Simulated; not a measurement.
# Fe2F6, PBE +U with spin-orbit coupling: a self-consistent calculation at fixed positions

Program: an electronic-structure code (development build), plane waves with its own PAW datasets. The cell is strained, with displaced atoms. It was generated, and needn't be a real material.

## Input

Lengths are in Å, energies in eV and positions fractional. Keys for the starting density, mixing and convergence are left out.

```yaml
crystal:
  lattice:
    - [2.294407, -4.006977, 0.018717]
    - [-2.318828, 1.301088, 4.402417]
    - [-2.340965, -4.033857, 0.028116]
  atoms:
    - { symbol: Fe, position: [0.948339, 0.990687, 0.060615], spin: 4, spin_axis: [-0.50192, -0.86489, 0.00603] }
    - { symbol: Fe, position: [0.008456, 0.513822, 0.528902], spin: 4, spin_axis: [-0.50192, -0.86489, 0.00603] }
    - { symbol: F, position: [0.857629, 0.23504, 0.875308] }
    - { symbol: F, position: [0.207424, 0.249591, 0.240293] }
    - { symbol: F, position: [0.506881, 0.291892, 0.594321] }
    - { symbol: F, position: [0.151273, 0.807945, 0.101293] }
    - { symbol: F, position: [0.833634, 0.716096, 0.736422] }
    - { symbol: F, position: [0.544676, 0.742661, 0.406332] }
kpoints:
  mp_grid: { grid: [5, 4, 5], shift: [0.5, 0.0, 0.5] }
magnetization:
  noncollinear: true
  spin_orbit: true
scf:
  occupations: { method: cold, width: 0.0172 }
hamiltonian:
  pseudopotentials: { kind: paw_fr }
  xc: pbe
  hubbard:
    projectors: all-electron-ortho-atomic
    sites: [{ species: Fe, l: d, u: 2.95, j: 0.72 }]
basis:
  ecutwfc: 420
```

## Result

- Free energy: -13806.3456 eV per cell, -1725.7932 eV per atom (its zero depends on the PAW datasets)
- Energy extrapolated to zero smearing: -13806.3456 eV per cell
- Valence electrons: 74
- k-points at the start of the run: 100
- Spin: spinor wavefunctions
- Total spin moment of the cell: about (-0.4, -0.1, 0.0) μB

Electrons near each atom are the smooth valence density's integral over a sphere (radii in Å: Fe 1.40, F 0.96). The spheres may overlap, only waves up to 11 Å⁻¹ are summed, and the values aren't ionic charges. The spin moments are the program's own, under a smooth weight round each atom that overlaps its neighbours', so an atom can show some of a neighbour's spin and they needn't add up to the total.

| Atom | Electrons | Spin moment (x, y, z), μB |
|---|---|---|
| Fe 1 | 17.95 | 1.58, -2.24, -2.54 |
| Fe 2 | 17.05 | -1.92, 2.21, 2.59 |
| F 3 | 6.84 | -0.09, 0.06, 0.08 |
| F 4 | 6.74 | 0.07, -0.12, -0.13 |
| F 5 | 6.73 | -0.10, 0.10, 0.12 |
| F 6 | 6.86 | 0.19, -0.28, -0.32 |
| F 7 | 6.86 | -0.32, 0.35, 0.41 |
| F 8 | 6.93 | 0.20, -0.31, -0.36 |

Eigenvalues of the Hubbard occupation matrices (spin and orbital together):

- Fe 1 3d: 0.13 0.14 0.16 0.23 0.27 0.96 0.98 0.99 0.99 0.99
- Fe 2 3d: 0.11 0.13 0.14 0.24 0.26 0.98 0.98 0.99 0.99 1.00

Long-wave Fourier components of the smooth valence density, as its integral over the cell times exp(-iG·r), in electrons:

| h k l | d, Å | Re | Im |
|---|---|---|---|
| 0 1 0 | 4.405 | -0.38 | 1.44 |
| 1 0 1 | 3.858 | -1.00 | 0.93 |
| 0 0 1 | 3.850 | -1.74 | -1.69 |
| 1 -1 0 | 3.822 | 5.50 | -0.75 |
| 0 1 1 | 3.458 | 28.6 | -10.4 |
| 1 0 0 | 3.423 | 23.1 | 4.22 |
| 1 -1 1 | 3.417 | 21.2 | -6.25 |
| 1 1 1 | 2.567 | 20.9 | -2.61 |
| 0 1 -1 | 2.545 | 20.4 | 7.06 |
| 1 -2 0 | 2.543 | 15.0 | 3.61 |
| 1 0 2 | 2.332 | 3.15 | -8.03 |
| 1 -1 -1 | 2.318 | 5.68 | 9.56 |
| 2 -1 1 | 2.309 | 4.54 | 1.12 |
| 0 2 1 | 2.221 | 4.15 | 0.87 |

This state isn't known to be the ground state.
